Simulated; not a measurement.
# Hg4Cu4, r2SCAN with spin-orbit coupling: a self-consistent calculation at fixed positions

Program: an electronic-structure code (development build), plane waves with its own PAW datasets. The cell is a known structure type with other elements put in, then strained and with its atoms displaced. It was generated, and needn't be a real material.

## Input

Lengths are in Å, energies in eV and positions fractional. Keys for the starting density, mixing and convergence are left out.

```yaml
crystal:
  lattice:
    - [4.972626, -0.05296, -0.005335]
    - [-0.04318, 3.975306, -0.01385]
    - [-0.008088, -0.025753, 7.425054]
  atoms:
    - { symbol: Hg, position: [0.240067, 0.498655, 0.152565] }
    - { symbol: Hg, position: [0.720664, 0.47291, 0.820111] }
    - { symbol: Cu, position: [0.243744, 0.031003, 0.408621] }
    - { symbol: Cu, position: [0.811639, 0.9907, 0.577962] }
    - { symbol: Hg, position: [0.264002, 0.003845, 0.770518] }
    - { symbol: Hg, position: [0.733305, 0.012489, 0.261735] }
    - { symbol: Cu, position: [0.033734, 0.502592, 0.51161] }
    - { symbol: Cu, position: [0.545981, 0.474362, 0.495968] }
kpoints:
  mp_grid: { grid: [4, 5, 3], shift: [0.5, 0.5, 0.5] }
magnetization:
  noncollinear: true
  spin_orbit: true
scf:
  occupations: { method: fermi_dirac, width: 0.1035 }
hamiltonian:
  pseudopotentials: { kind: paw_fr }
  xc: r2scan
basis:
  ecutwfc: 500
```

## Result

- Free energy: -81727.7837 eV per cell, -10215.9730 eV per atom (its zero depends on the PAW datasets)
- Energy extrapolated to zero smearing: -81727.7402 eV per cell
- Valence electrons: 156
- k-points at the start of the run: 30
- Spin: spinor wavefunctions, with every site's spin moment under 0.01 μB

Electrons near each atom are the smooth valence density's integral over a sphere (radii in Å: Hg 1.40, Cu 1.40). The spheres may overlap, only waves up to 11 Å⁻¹ are summed, and the values aren't ionic charges.

| Atom | Electrons |
|---|---|
| Hg 1 | 18.54 |
| Hg 2 | 18.63 |
| Cu 3 | 18.78 |
| Cu 4 | 19.01 |
| Hg 5 | 18.59 |
| Hg 6 | 18.68 |
| Cu 7 | 18.84 |
| Cu 8 | 18.75 |

Long-wave Fourier components of the smooth valence density, as its integral over the cell times exp(-iG·r), in electrons:

| h k l | d, Å | Re | Im |
|---|---|---|---|
| 0 0 1 | 7.425 | -47.8 | 1.02 |
| 1 0 0 | 4.972 | 2.27 | -0.28 |
| 1 0 -1 | 4.136 | 4.43 | -7.41 |
| 1 0 1 | 4.127 | -18.4 | -5.31 |
| 0 1 0 | 3.974 | 0.05 | -8.77 |
| 0 0 2 | 3.712 | 4.32 | 3.18 |
| 0 1 -1 | 3.514 | -7.99 | 5.71 |
| 0 1 1 | 3.494 | -9.66 | 0.18 |
| 1 -1 0 | 3.138 | 4.98 | -4.87 |
| 1 1 0 | 3.072 | 4.50 | 1.68 |
| 1 0 -2 | 2.978 | 3.00 | 8.63 |
| 1 0 2 | 2.971 | 11.0 | -10.9 |
| 1 -1 1 | 2.894 | 23.3 | 5.01 |
| 1 -1 -1 | 2.886 | -38.0 | 1.25 |

This state isn't known to be the ground state.
